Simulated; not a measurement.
# Os4Er2, a composed functional: a self-consistent calculation at fixed positions

Program: an electronic-structure code (development build), plane waves with its own PAW datasets. The cell is a known structure type with other elements put in, at an estimated volume. It was generated, and needn't be a real material.

## Input

Lengths are in Å, energies in eV and positions fractional. Keys for the starting density, mixing and convergence are left out.

```yaml
crystal:
  lattice:
    - [0.0, 3.679514, 3.679514]
    - [3.679514, 0.0, 3.679514]
    - [3.679514, 3.679514, 0.0]
  atoms:
    - { symbol: Os, position: [0.625, 0.625, 0.625] }
    - { symbol: Os, position: [0.125, 0.625, 0.625] }
    - { symbol: Os, position: [0.625, 0.625, 0.125] }
    - { symbol: Os, position: [0.625, 0.125, 0.625] }
    - { symbol: Er, position: [0.0, 0.0, 0.0] }
    - { symbol: Er, position: [0.25, 0.25, 0.25] }
kpoints:
  mp_grid: { grid: [4, 4, 4], shift: [0.0, 0.0, 0.0] }
magnetization:
  spin_polarized: false
scf:
  occupations: { method: gaussian, width: 0.0299 }
  lower_state_search: "off"
hamiltonian:
  pseudopotentials: { kind: paw }
  xc: { exchange: rpw86, correlation: lda }
basis:
  ecutwfc: 420
```

## Result

- Free energy: -70658.0463 eV per cell, -11776.3410 eV per atom (its zero depends on the PAW datasets)
- Energy extrapolated to zero smearing: -70658.0416 eV per cell
- Valence electrons: 108
- k-points at the start of the run: 8
- Spin: not polarised

Electrons near each atom are the smooth valence density's integral over a sphere (radii in Å: Os 1.40, Er 1.40). The spheres may overlap, only waves up to 11 Å⁻¹ are summed, and the values aren't ionic charges.

| Atom | Electrons |
|---|---|
| Os 1 | 15.24 |
| Os 2 | 15.24 |
| Os 3 | 15.24 |
| Os 4 | 15.24 |
| Er 5 | 20.31 |
| Er 6 | 20.31 |

Long-wave Fourier components of the smooth valence density, as the integral over the cell of the density times exp(-iG·r), in electrons:

| h k l | d, Å | Re | Im |
|---|---|---|---|
| 0 0 1 | 4.249 | 0.65 | -0.65 |
| 0 1 0 | 4.249 | 0.65 | -0.65 |
| 1 0 0 | 4.249 | 0.65 | -0.65 |
| 1 1 1 | 4.249 | 0.65 | 0.65 |
| 0 1 -1 | 2.602 | 26.2 | 0.00 |
| 1 0 -1 | 2.602 | 26.2 | 0.00 |
| 1 1 2 | 2.602 | 26.2 | 0.00 |
| 1 2 1 | 2.602 | 26.2 | 0.00 |
| 1 -1 0 | 2.602 | 26.2 | 0.00 |
| 2 1 1 | 2.602 | 26.2 | 0.00 |
| 0 1 2 | 2.219 | 20.1 | 20.1 |
| 0 2 1 | 2.219 | 20.1 | 20.1 |
| 1 0 2 | 2.219 | 20.1 | 20.1 |
| 1 1 -1 | 2.219 | 20.1 | -20.1 |

This state isn't known to be the ground state. Spin polarisation was switched off, and a magnetic state may lie much lower.
